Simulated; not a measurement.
# CH4, r2SCAN: a self-consistent calculation at fixed positions

Program: an electronic-structure code (development build), plane waves with its own PAW datasets. The system is an isolated atom, molecule or cluster in a periodic box.

## Input

Lengths are in Å, energies in eV and positions fractional. Keys for the starting density, mixing and convergence are left out.

```yaml
crystal:
  lattice:
    - [9.700106, 0.0, 0.0]
    - [0.0, 9.469861, 0.0]
    - [0.0, 0.0, 9.515456]
  atoms:
    - { symbol: C, position: [0.503313721, 0.519939311, 0.528633235] }
    - { symbol: H, position: [0.590635109, 0.580682048, 0.562473686] }
    - { symbol: H, position: [0.51036966, 0.419317952, 0.582691297] }
    - { symbol: H, position: [0.409364891, 0.568810657, 0.560536364] }
    - { symbol: H, position: [0.509134817, 0.508004258, 0.417308703] }
kpoints:
  mp_grid: { grid: [1, 1, 1], shift: [0.0, 0.0, 0.0] }
magnetization:
  spin_polarized: false
scf:
  occupations: { method: fermi_dirac, width: 0.0854 }
  lower_state_search: "off"
hamiltonian:
  pseudopotentials: { kind: paw }
  xc: r2scan
basis:
  ecutwfc: 500
```

## Result

- Free energy: -316.6624 eV per cell, -63.3325 eV per atom (its zero depends on the PAW datasets)
- Energy extrapolated to zero smearing: -316.6624 eV per cell
- Valence electrons: 8
- k-points at the start of the run: 1
- Spin: not polarised

Electrons near each atom are the smooth valence density's integral over a sphere (radii in Å: C 1.06, H 0.66). The spheres may overlap, only waves up to 11 Å⁻¹ are summed, and the values aren't ionic charges.

| Atom | Electrons |
|---|---|
| C 1 | 4.68 |
| H 2 | 0.90 |
| H 3 | 0.88 |
| H 4 | 0.90 |
| H 5 | 0.90 |

Long-wave Fourier components of the smooth valence density, as its integral over the cell times exp(-iG·r), in electrons:

| h k l | d, Å | Re | Im |
|---|---|---|---|
| 1 0 0 | 9.700 | -7.35 | 0.19 |
| 0 0 1 | 9.515 | -7.19 | 1.39 |
| 0 1 0 | 9.470 | -7.27 | 0.92 |
| 1 0 1 | 6.793 | 6.58 | -1.40 |
| 1 0 -1 | 6.793 | 6.63 | 1.07 |
| 1 1 0 | 6.776 | 6.68 | -0.93 |
| 1 -1 0 | 6.776 | 6.71 | 0.60 |
| 0 1 1 | 6.712 | 6.39 | -2.06 |
| 0 1 -1 | 6.712 | 6.69 | 0.35 |
| 1 1 1 | 5.520 | -5.89 | 1.92 |
| 1 1 -1 | 5.520 | -6.13 | -0.21 |
| 1 -1 1 | 5.520 | -6.13 | 0.49 |
| 1 -1 -1 | 5.520 | -5.95 | -1.65 |
| 2 0 0 | 4.850 | 5.71 | -0.34 |

This state isn't known to be the ground state.
